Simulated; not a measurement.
# K2Cu2S8Ho4, PBE: a self-consistent calculation at fixed positions

Program: an electronic-structure code (development build), plane waves with its own PAW datasets. The cell is a slab in vacuum. It was generated, and needn't be a real material.

## Input

Lengths are in Å, energies in eV and positions fractional. Keys for the starting density, mixing and convergence are left out.

```yaml
crystal:
  lattice:
    - [14.017902, 0.0, 0.0]
    - [0.48116, -6.760647, 0.0]
    - [0.0, 0.0, 14.462947]
  atoms:
    - { symbol: K, position: [0.720551, 0.90211, 0.207654] }
    - { symbol: K, position: [0.243334, 0.312805, 0.148683] }
    - { symbol: Cu, position: [0.737059, 0.414939, 0.136906] }
    - { symbol: Cu, position: [0.250768, 0.783087, 0.221654] }
    - { symbol: S, position: [0.386235, 0.633703, 0.230622] }
    - { symbol: S, position: [0.878957, 0.622118, 0.11673] }
    - { symbol: S, position: [0.598053, 0.58414, 0.095272] }
    - { symbol: S, position: [0.101722, 0.633821, 0.242506] }
    - { symbol: Ho, position: [0.933503, 0.264632, 0.022452] }
    - { symbol: Ho, position: [0.42735, 0.787178, 0.077439] }
    - { symbol: Ho, position: [0.056939, 0.764622, 0.090078] }
    - { symbol: Ho, position: [0.56876, 0.277982, 0.01481] }
    - { symbol: S, position: [0.751497, 0.151062, 0.034675] }
    - { symbol: S, position: [0.237462, 0.890547, 0.055873] }
    - { symbol: S, position: [0.98051, 0.099158, 0.185208] }
    - { symbol: S, position: [0.485481, 0.109643, 0.18037] }
kpoints:
  mp_grid: { grid: [2, 3, 1], shift: [0.5, 0.5, 0.0] }
magnetization:
  spin_polarized: false
scf:
  occupations: { method: fermi_dirac }
  lower_state_search: "off"
hamiltonian:
  pseudopotentials: { kind: paw }
  xc: pbe
basis:
  ecutwfc: 420
```

## Result

- Free energy: -68822.2185 eV per cell, -4301.3887 eV per atom (its zero depends on the PAW datasets)
- Energy extrapolated to zero smearing: -68820.7400 eV per cell
- Valence electrons: 188
- k-points at the start of the run: 3
- Spin: not polarised

Electrons near each atom are the smooth valence density's integral over a sphere (radii in Å: K 1.40, Cu 1.40, S 1.32, Ho 1.40). The spheres may overlap, only waves up to 11 Å⁻¹ are summed, and the values aren't ionic charges.

| Atom | Electrons |
|---|---|
| K 1 | 7.81 |
| K 2 | 7.82 |
| Cu 3 | 18.43 |
| Cu 4 | 18.56 |
| S 5 | 5.36 |
| S 6 | 5.21 |
| S 7 | 5.43 |
| S 8 | 5.25 |
| Ho 9 | 18.92 |
| Ho 10 | 18.98 |
| Ho 11 | 19.00 |
| Ho 12 | 19.02 |
| S 13 | 5.35 |
| S 14 | 5.28 |
| S 15 | 5.15 |
| S 16 | 5.12 |

Long-wave Fourier components of the smooth valence density, as the integral over the cell of the density times exp(-iG·r), in electrons:

| h k l | d, Å | Re | Im |
|---|---|---|---|
| 0 0 1 | 14.463 | 125 | -107 |
| 1 0 0 | 13.982 | -1.64 | 0.70 |
| 1 0 1 | 10.053 | -14.2 | 13.4 |
| 1 0 -1 | 10.053 | 10.2 | 14.9 |
| 0 0 2 | 7.231 | 20.8 | -104 |
| 2 0 0 | 6.991 | 4.07 | -1.91 |
| 0 1 0 | 6.761 | -7.01 | 12.5 |
| 1 0 2 | 6.423 | 0.74 | 25.0 |
| 1 0 -2 | 6.423 | -5.28 | 26.9 |
| 2 0 1 | 6.294 | 19.0 | 17.2 |
| 2 0 -1 | 6.294 | 22.1 | -17.8 |
| 1 1 0 | 6.263 | 53.2 | -14.6 |
| 0 1 1 | 6.125 | 22.5 | -4.23 |
| 0 1 -1 | 6.125 | -34.2 | -13.0 |

This state isn't known to be the ground state. Spin polarisation was switched off, and a magnetic state may lie much lower.
